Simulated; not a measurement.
# In3Rh3Sm3, r2SCAN: a self-consistent calculation at fixed positions

Program: an electronic-structure code (development build), plane waves with its own PAW datasets. The cell is strained, with displaced atoms. It was generated, and needn't be a real material.

## Input

Lengths are in Å, energies in eV and positions fractional. Keys for the starting density, mixing and convergence are left out.

```yaml
crystal:
  lattice:
    - [3.857022, 6.703162, -0.000215]
    - [-3.8959, 6.725608, 0.014718]
    - [-0.007905, 0.004432, 4.085686]
  atoms:
    - { symbol: In, position: [0.752997, 0.263281, 0.017519] }
    - { symbol: In, position: [0.251575, 0.004261, 0.991499] }
    - { symbol: In, position: [0.005615, 0.736685, 0.005615] }
    - { symbol: Rh, position: [0.998548, 0.002252, 0.511325] }
    - { symbol: Rh, position: [0.333195, 0.347207, 0.015513] }
    - { symbol: Rh, position: [0.672051, 0.655063, 0.999101] }
    - { symbol: Sm, position: [0.405611, 0.595161, 0.48725] }
    - { symbol: Sm, position: [0.576038, 0.007428, 0.489243] }
    - { symbol: Sm, position: [0.011165, 0.39704, 0.485881] }
kpoints:
  mp_grid: { grid: [3, 3, 5], shift: [0.5, 0.0, 0.5] }
magnetization:
  spin_polarized: false
scf:
  occupations: { method: fermi_dirac }
  lower_state_search: standard
hamiltonian:
  pseudopotentials: { kind: paw }
  xc: r2scan
basis:
  ecutwfc: 500
```

## Result

- Free energy: -60847.0279 eV per cell, -6760.7809 eV per atom (its zero depends on the PAW datasets)
- Energy extrapolated to zero smearing: -60846.7432 eV per cell
- Valence electrons: 138
- k-points at the start of the run: 23
- Spin: not polarised

Electrons near each atom are the smooth valence density's integral over a sphere (radii in Å: In 1.40, Rh 1.40, Sm 1.40). The spheres may overlap, only waves up to 11 Å⁻¹ are summed, and the values aren't ionic charges.

| Atom | Electrons |
|---|---|
| In 1 | 11.53 |
| In 2 | 11.53 |
| In 3 | 11.51 |
| Rh 4 | 16.22 |
| Rh 5 | 16.24 |
| Rh 6 | 16.20 |
| Sm 7 | 13.68 |
| Sm 8 | 13.64 |
| Sm 9 | 13.68 |

Long-wave Fourier components of the smooth valence density, as the integral over the cell of the density times exp(-iG·r), in electrons:

| h k l | d, Å | Re | Im |
|---|---|---|---|
| 0 1 0 | 6.731 | -1.18 | -1.59 |
| 1 1 0 | 6.714 | 2.45 | -1.63 |
| 1 0 0 | 6.697 | 2.12 | -2.35 |
| 0 0 1 | 4.086 | 8.48 | -3.79 |
| 1 2 0 | 3.886 | 12.8 | 1.45 |
| 1 -1 0 | 3.876 | 14.6 | 2.57 |
| 2 1 0 | 3.867 | 17.9 | -2.34 |
| 0 1 1 | 3.499 | -14.3 | 3.75 |
| 1 1 1 | 3.494 | -6.52 | 0.80 |
| 1 0 -1 | 3.491 | -8.17 | -0.03 |
| 1 1 -1 | 3.487 | -9.81 | -1.04 |
| 0 1 -1 | 3.486 | -10.8 | -1.79 |
| 1 0 1 | 3.484 | -7.97 | 2.93 |
| 0 2 0 | 3.365 | 11.0 | -1.27 |

This state isn't known to be the ground state. Spin polarisation was switched off, and a magnetic state may lie much lower.
